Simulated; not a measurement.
# Pd, PBEsol with spin-orbit coupling: a self-consistent calculation at fixed positions

Program: an electronic-structure code (development build), plane waves with its own PAW datasets. The cell is a known structure type with other elements put in, at an estimated volume. It was generated, and needn't be a real material.

## Input

Lengths are in Å, energies in eV and positions fractional. Keys for the starting density, mixing and convergence are left out.

```yaml
crystal:
  lattice:
    - [0.0, 1.862104, 1.862104]
    - [1.862104, 0.0, 1.862104]
    - [1.862104, 1.862104, 0.0]
  atoms:
    - { symbol: Pd, position: [0.0, 0.0, 0.0] }
kpoints:
  mp_grid: { grid: [8, 8, 8], shift: [0.0, 0.0, 0.0] }
magnetization:
  noncollinear: true
  spin_orbit: true
scf:
  occupations: { method: fermi_dirac, width: 0.0373 }
hamiltonian:
  pseudopotentials: { kind: paw_fr }
  xc: pbesol
basis:
  ecutwfc: 420
```

## Result

- Free energy: -6908.4960 eV per cell, -6908.4960 eV per atom (its zero depends on the PAW datasets)
- Energy extrapolated to zero smearing: -6908.4905 eV per cell
- Valence electrons: 18
- k-points at the start of the run: 29
- Spin: spinor wavefunctions, with every site's spin moment under 0.01 μB

Electrons near each atom are the smooth valence density's integral over a sphere (radii in Å: Pd 1.40). The spheres may overlap, only waves up to 11 Å⁻¹ are summed, and the values aren't ionic charges.

| Atom | Electrons |
|---|---|
| Pd 1 | 17.72 |

Long-wave Fourier components of the smooth valence density, as its integral over the cell times exp(-iG·r), in electrons:

| h k l | d, Å | Re | Im |
|---|---|---|---|
| 0 0 1 | 2.150 | 8.17 | 0.00 |
| 0 1 0 | 2.150 | 8.17 | 0.00 |
| 1 0 0 | 2.150 | 8.17 | 0.00 |
| 1 1 1 | 2.150 | 8.17 | 0.00 |
| 0 1 1 | 1.862 | 6.58 | 0.00 |
| 1 0 1 | 1.862 | 6.58 | 0.00 |
| 1 1 0 | 1.862 | 6.58 | 0.00 |
| 0 1 -1 | 1.317 | 2.90 | 0.00 |
| 1 0 -1 | 1.317 | 2.90 | 0.00 |
| 1 1 2 | 1.317 | 2.90 | 0.00 |
| 1 2 1 | 1.317 | 2.90 | 0.00 |
| 1 -1 0 | 1.317 | 2.90 | 0.00 |
| 2 1 1 | 1.317 | 2.90 | 0.00 |
| 0 1 2 | 1.123 | 1.52 | 0.00 |

This state isn't known to be the ground state.
